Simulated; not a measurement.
# V6O8Fe3, r2SCAN: a self-consistent calculation at fixed positions

Program: an electronic-structure code (development build), plane waves with its own PAW datasets. The system is an isolated atom, molecule or cluster in a periodic box.

## Input

Lengths are in Å, energies in eV and positions fractional. Keys for the starting density, mixing and convergence are left out.

```yaml
crystal:
  lattice:
    - [15.601426, 0.0, 0.0]
    - [0.0, 15.601426, 0.0]
    - [0.0, 0.0, 15.601426]
  atoms:
    - { symbol: V, position: [0.317943627, 0.42502429, 0.598846221] }
    - { symbol: O, position: [0.414324271, 0.489350345, 0.598846221] }
    - { symbol: V, position: [0.317943627, 0.57497571, 0.401153779] }
    - { symbol: O, position: [0.414324271, 0.510649655, 0.401153779] }
    - { symbol: V, position: [0.5, 0.307396445, 0.401153779] }
    - { symbol: O, position: [0.5, 0.370866247, 0.315118029] }
    - { symbol: O, position: [0.5, 0.370866247, 0.48718953] }
    - { symbol: V, position: [0.5, 0.692603555, 0.598846221] }
    - { symbol: O, position: [0.5, 0.629133753, 0.51281047] }
    - { symbol: O, position: [0.5, 0.629133753, 0.684881971] }
    - { symbol: Fe, position: [0.5, 0.5, 0.697692441] }
    - { symbol: V, position: [0.682056373, 0.42502429, 0.598846221] }
    - { symbol: O, position: [0.585675729, 0.489350345, 0.598846221] }
    - { symbol: Fe, position: [0.5, 0.5, 0.5] }
    - { symbol: Fe, position: [0.5, 0.5, 0.302307559] }
    - { symbol: V, position: [0.682056373, 0.57497571, 0.401153779] }
    - { symbol: O, position: [0.585675729, 0.510649655, 0.401153779] }
kpoints:
  mp_grid: { grid: [1, 1, 1], shift: [0.0, 0.0, 0.0] }
magnetization:
  spin_polarized: false
scf:
  occupations: { method: fermi_dirac, width: 0.0963 }
  lower_state_search: "off"
hamiltonian:
  pseudopotentials: { kind: paw }
  xc: r2scan
basis:
  ecutwfc: 500
```

## Result

- Free energy: -35474.4929 eV per cell, -2086.7349 eV per atom (its zero depends on the PAW datasets)
- Energy extrapolated to zero smearing: -35473.9566 eV per cell
- Valence electrons: 174
- k-points at the start of the run: 1
- Spin: not polarised

Electrons near each atom are the smooth valence density's integral over a sphere (radii in Å: V 1.40, O 0.95, Fe 1.40). The spheres may overlap, only waves up to 11 Å⁻¹ are summed, and the values aren't ionic charges.

| Atom | Electrons |
|---|---|
| V 1 | 11.99 |
| O 2 | 5.66 |
| V 3 | 11.99 |
| O 4 | 5.66 |
| V 5 | 13.44 |
| O 6 | 5.70 |
| O 7 | 5.70 |
| V 8 | 13.44 |
| O 9 | 5.70 |
| O 10 | 5.70 |
| Fe 11 | 15.30 |
| V 12 | 11.99 |
| O 13 | 5.66 |
| Fe 14 | 15.86 |
| Fe 15 | 15.30 |
| V 16 | 11.99 |
| O 17 | 5.66 |

Long-wave Fourier components of the smooth valence density, as its integral over the cell times exp(-iG·r), in electrons:

| h k l | d, Å | Re | Im |
|---|---|---|---|
| 0 0 1 | 15.601 | -124 | 0.00 |
| 0 1 0 | 15.601 | -142 | 0.00 |
| 1 0 0 | 15.601 | -138 | 0.00 |
| 0 1 1 | 11.032 | 91.1 | 0.00 |
| 0 1 -1 | 11.032 | 108 | 0.00 |
| 1 0 1 | 11.032 | 95.5 | 0.00 |
| 1 0 -1 | 11.032 | 95.5 | 0.00 |
| 1 1 0 | 11.032 | 110 | 0.00 |
| 1 -1 0 | 11.032 | 110 | 0.00 |
| 1 1 1 | 9.008 | -59.0 | 0.00 |
| 1 1 -1 | 9.008 | -90.0 | 0.00 |
| 1 -1 1 | 9.008 | -90.0 | 0.00 |
| 1 -1 -1 | 9.008 | -59.0 | 0.00 |
| 0 0 2 | 7.801 | 25.2 | 0.00 |

This state isn't known to be the ground state.
